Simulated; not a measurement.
# Th2O2Te2, PBE: a self-consistent calculation at fixed positions

Program: an electronic-structure code (development build), plane waves with its own PAW datasets. The cell is strained, with displaced atoms. It was generated, and needn't be a real material.

## Input

Lengths are in Å, energies in eV and positions fractional. Keys for the starting density, mixing and convergence are left out.

```yaml
crystal:
  lattice:
    - [4.145624, -0.024181, 0.047363]
    - [-0.024181, 4.127561, -0.062861]
    - [0.086824, -0.115235, 7.370798]
  atoms:
    - { symbol: Th, position: [0.9746, 0.538993, 0.156092] }
    - { symbol: Th, position: [0.475965, 0.95586, 0.833528] }
    - { symbol: O, position: [0.050342, 0.990812, 0.028367] }
    - { symbol: O, position: [0.507242, 0.450006, 0.05297] }
    - { symbol: Te, position: [0.024429, 0.430282, 0.618188] }
    - { symbol: Te, position: [0.507232, 0.969079, 0.356015] }
kpoints:
  mp_grid: { grid: [4, 4, 3], shift: [0.0, 0.0, 0.0] }
magnetization:
  spin_polarized: false
scf:
  occupations: { method: cold, width: 0.0199 }
  lower_state_search: "off"
hamiltonian:
  pseudopotentials: { kind: paw }
  xc: pbe
basis:
  ecutwfc: 420
```

## Result

- Free energy: -41570.6940 eV per cell, -6928.4490 eV per atom (its zero depends on the PAW datasets)
- Energy extrapolated to zero smearing: -41570.6940 eV per cell
- Valence electrons: 68
- k-points at the start of the run: 26
- Spin: not polarised

Electrons near each atom are the smooth valence density's integral over a sphere (radii in Å: Th 1.40, O 0.95, Te 1.40). The spheres may overlap, only waves up to 11 Å⁻¹ are summed, and the values aren't ionic charges.

| Atom | Electrons |
|---|---|
| Th 1 | 8.89 |
| Th 2 | 8.53 |
| O 3 | 5.80 |
| O 4 | 5.77 |
| Te 5 | 14.19 |
| Te 6 | 14.31 |

Long-wave Fourier components of the smooth valence density, as its integral over the cell times exp(-iG·r), in electrons:

| h k l | d, Å | Re | Im |
|---|---|---|---|
| 0 0 1 | 7.367 | 1.63 | -4.24 |
| 1 0 0 | 4.145 | -0.35 | -2.58 |
| 0 1 0 | 4.126 | 1.02 | -0.73 |
| 0 0 2 | 3.683 | 1.95 | -5.45 |
| 1 0 1 | 3.648 | 1.92 | 7.46 |
| 0 1 -1 | 3.648 | -3.59 | 8.15 |
| 1 0 -1 | 3.577 | -3.58 | -8.16 |
| 0 1 1 | 3.554 | 4.83 | -3.52 |
| 1 -1 0 | 2.941 | -15.4 | 3.09 |
| 1 1 0 | 2.908 | -16.2 | -5.06 |
| 0 1 -2 | 2.791 | 3.87 | -25.4 |
| 1 0 2 | 2.785 | 2.45 | -23.1 |
| 1 -1 1 | 2.768 | 11.1 | -8.87 |
| 1 0 -2 | 2.722 | 4.65 | 19.9 |

This state isn't known to be the ground state.
